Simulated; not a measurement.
# VO2Li, r2SCANh: a self-consistent calculation at fixed positions

Program: an electronic-structure code (development build), plane waves with its own PAW datasets. The cell is strained, with displaced atoms. It was generated, and needn't be a real material.

## Input

Lengths are in Å, energies in eV and positions fractional. Keys for the starting density, mixing and convergence are left out.

```yaml
crystal:
  lattice:
    - [2.904019, -9.8e-05, -0.000429]
    - [-1.452095, 2.514704, 0.000496]
    - [-1.452782, 0.838832, 5.041347]
  atoms:
    - { symbol: V, position: [0.463187, 0.490746, 0.486513], spin: 2.0 }
    - { symbol: O, position: [0.197474, 0.682531, 0.751897] }
    - { symbol: O, position: [0.835441, 0.295219, 0.275898] }
    - { symbol: Li, position: [0.01213, 0.954182, 0.999499] }
kpoints:
  mp_grid: { grid: [7, 7, 4], shift: [0, 0, 0] }
magnetization:
  spin_polarized: true
scf:
  occupations: { method: cold, width: 0.1704 }
hamiltonian:
  pseudopotentials: { kind: paw }
  xc: r2scanh
basis:
  ecutwfc: 500
```

## Result

- Free energy: -4262.6247 eV per cell, -1065.6562 eV per atom (its zero depends on the PAW datasets)
- Energy extrapolated to zero smearing: -4262.6247 eV per cell
- Valence electrons: 28
- k-points at the start of the run: 99
- Spin: collinear
- Total spin moment of the cell: about 2.0 μB

Electrons near each atom are the smooth valence density's integral over a sphere (radii in Å: V 1.40, O 0.95, Li 1.40). The spheres may overlap, only waves up to 11 Å⁻¹ are summed, and the values aren't ionic charges. The spin moments are the program's own, from other spheres that don't overlap.

| Atom | Electrons | Spin moment, μB |
|---|---|---|
| V 1 | 12.94 | 1.36 |
| O 2 | 5.73 | 0.03 |
| O 3 | 5.86 | 0.03 |
| Li 4 | 3.38 | 0.00 |

Long-wave Fourier components of the smooth valence density, as its integral over the cell times exp(-iG·r), in electrons:

| h k l | d, Å | Re | Im |
|---|---|---|---|
| 0 0 1 | 5.041 | -9.09 | -0.75 |
| 0 0 2 | 2.521 | 1.13 | 2.64 |
| 1 -1 -1 | 2.481 | -5.54 | -1.26 |
| 1 0 0 | 2.481 | -1.94 | -2.09 |
| 0 1 0 | 2.481 | -8.16 | -0.12 |
| 1 0 -1 | 2.386 | 1.43 | 1.01 |
| 0 1 1 | 2.386 | 1.53 | 1.60 |
| 1 -1 0 | 2.386 | 0.91 | 1.91 |
| 1 -1 -2 | 2.094 | 14.0 | -0.53 |
| 1 0 1 | 2.094 | 12.8 | 0.67 |
| 0 1 -1 | 2.094 | 13.6 | 1.23 |
| 0 1 2 | 1.934 | -1.17 | -1.09 |
| 1 0 -2 | 1.934 | -5.76 | -0.63 |
| 1 -1 1 | 1.933 | -3.09 | -2.16 |

This state isn't known to be the ground state. A hybrid can settle in a wrong state on a partly filled d or f shell, so these values are doubtful.
